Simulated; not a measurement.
# F3Mg3Ca3, r2SCAN: a self-consistent calculation at fixed positions

Program: an electronic-structure code (development build), plane waves with its own PAW datasets. The cell is a known structure type with other elements put in, then strained and with its atoms displaced. It was generated, and needn't be a real material.

## Input

Lengths are in Å, energies in eV and positions fractional. Keys for the starting density, mixing and convergence are left out.

```yaml
crystal:
  lattice:
    - [6.745085, 0.035082, -0.012747]
    - [-3.34216, 5.758972, 0.048987]
    - [-0.007552, 0.029154, 3.965351]
  atoms:
    - { symbol: F, position: [0.332674, 0.665155, 0.005512] }
    - { symbol: F, position: [0.684208, 0.340269, 0.990795] }
    - { symbol: Mg, position: [0.254859, 0.007414, 0.00234] }
    - { symbol: Mg, position: [0.742737, 0.743818, 0.98895] }
    - { symbol: Mg, position: [0.989549, 0.24737, 0.978363] }
    - { symbol: Ca, position: [0.581868, 0.995819, 0.508755] }
    - { symbol: Ca, position: [0.431851, 0.414517, 0.492033] }
    - { symbol: Ca, position: [0.008182, 0.597002, 0.491591] }
    - { symbol: F, position: [0.998509, 0.99932, 0.497716] }
kpoints:
  mp_grid: { grid: [3, 3, 5], shift: [0.0, 0.5, 0.0] }
magnetization:
  spin_polarized: false
scf:
  occupations: { method: fermi_dirac }
  lower_state_search: "off"
hamiltonian:
  pseudopotentials: { kind: paw }
  xc: r2scan
basis:
  ecutwfc: 500
```

## Result

- Free energy: -13672.8137 eV per cell, -1519.2015 eV per atom (its zero depends on the PAW datasets)
- Energy extrapolated to zero smearing: -13672.6995 eV per cell
- Valence electrons: 81
- k-points at the start of the run: 23
- Spin: not polarised

Electrons near each atom are the smooth valence density's integral over a sphere (radii in Å: F 0.96, Mg 1.40, Ca 1.40). The spheres may overlap, only waves up to 11 Å⁻¹ are summed, and the values aren't ionic charges.

| Atom | Electrons |
|---|---|
| F 1 | 6.69 |
| F 2 | 6.69 |
| Mg 3 | 9.05 |
| Mg 4 | 9.05 |
| Mg 5 | 9.01 |
| Ca 6 | 8.55 |
| Ca 7 | 8.54 |
| Ca 8 | 8.54 |
| F 9 | 6.70 |

Long-wave Fourier components of the smooth valence density, as its integral over the cell times exp(-iG·r), in electrons:

| h k l | d, Å | Re | Im |
|---|---|---|---|
| 1 0 0 | 5.851 | 2.54 | 1.15 |
| 1 -1 0 | 5.798 | 2.56 | -0.69 |
| 0 1 0 | 5.776 | 2.97 | 0.45 |
| 0 0 1 | 3.965 | 9.26 | 1.24 |
| 2 -1 0 | 3.372 | 0.05 | 3.91 |
| 1 1 0 | 3.359 | 2.77 | -4.62 |
| 1 -2 0 | 3.329 | 2.19 | -2.88 |
| 0 1 1 | 3.292 | 0.51 | -0.16 |
| 1 -1 -1 | 3.289 | 0.68 | 0.96 |
| 1 0 1 | 3.289 | -0.92 | 1.04 |
| 1 0 -1 | 3.276 | 1.98 | -0.02 |
| 1 -1 1 | 3.257 | -1.44 | 0.91 |
| 0 1 -1 | 3.247 | -1.43 | -1.28 |
| 2 0 0 | 2.926 | 3.70 | 0.41 |

This state isn't known to be the ground state.
